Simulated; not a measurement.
# Rh6Ce2, PBE: a self-consistent calculation at fixed positions

Program: an electronic-structure code (development build), plane waves with its own PAW datasets. The cell is strained, with displaced atoms. It was generated, and needn't be a real material.

## Input

Lengths are in Å, energies in eV and positions fractional. Keys for the starting density, mixing and convergence are left out.

```yaml
crystal:
  lattice:
    - [4.058556, 0.005833, -4.051524]
    - [0.002519, 4.053356, -0.003314]
    - [4.059204, -0.000794, 4.052172]
  atoms:
    - { symbol: Rh, position: [0.257422, 0.489039, 0.745087] }
    - { symbol: Rh, position: [0.746299, 0.498147, 0.245277] }
    - { symbol: Rh, position: [0.993481, 0.002857, 0.503323] }
    - { symbol: Rh, position: [0.503107, 0.992478, 0.996287] }
    - { symbol: Rh, position: [0.247581, 0.48885, 0.254004] }
    - { symbol: Rh, position: [0.750572, 0.514619, 0.74701] }
    - { symbol: Ce, position: [0.997961, 0.004472, 0.996568] }
    - { symbol: Ce, position: [0.499254, 0.99407, 0.4982] }
kpoints:
  mp_grid: { grid: [3, 5, 3], shift: [0.5, 0.5, 0.0] }
magnetization:
  spin_polarized: false
scf:
  occupations: { method: fermi_dirac }
  lower_state_search: "off"
hamiltonian:
  pseudopotentials: { kind: paw }
  xc: pbe
basis:
  ecutwfc: 420
```

## Result

- Free energy: -51573.5289 eV per cell, -6446.6911 eV per atom (its zero depends on the PAW datasets)
- Energy extrapolated to zero smearing: -51573.4118 eV per cell
- Valence electrons: 126
- k-points at the start of the run: 23
- Spin: not polarised

Electrons near each atom are the smooth valence density's integral over a sphere (radii in Å: Rh 1.40, Ce 1.40). The spheres may overlap, only waves up to 11 Å⁻¹ are summed, and the values aren't ionic charges.

| Atom | Electrons |
|---|---|
| Rh 1 | 16.30 |
| Rh 2 | 16.30 |
| Rh 3 | 16.30 |
| Rh 4 | 16.30 |
| Rh 5 | 16.29 |
| Rh 6 | 16.32 |
| Ce 7 | 9.66 |
| Ce 8 | 9.69 |

Long-wave Fourier components of the smooth valence density, as its integral over the cell times exp(-iG·r), in electrons:

| h k l | d, Å | Re | Im |
|---|---|---|---|
| 0 0 1 | 5.736 | -0.68 | 0.75 |
| 1 0 0 | 5.735 | -0.77 | 0.99 |
| 1 0 1 | 4.059 | -12.3 | 0.46 |
| 0 1 0 | 4.053 | -12.2 | -0.32 |
| 1 0 -1 | 4.052 | -12.2 | 0.98 |
| 1 1 0 | 3.313 | -1.95 | -0.34 |
| 0 1 -1 | 3.311 | 1.72 | -0.20 |
| 0 1 1 | 3.310 | -0.71 | 1.04 |
| 1 -1 0 | 3.307 | 3.14 | 1.81 |
| 1 1 1 | 2.870 | -12.2 | -1.68 |
| 1 1 -1 | 2.868 | -12.1 | -0.52 |
| 0 0 2 | 2.868 | -12.1 | -0.79 |
| 2 0 0 | 2.867 | -12.2 | 0.84 |
| 1 -1 1 | 2.866 | -12.2 | 0.96 |

This state isn't known to be the ground state.
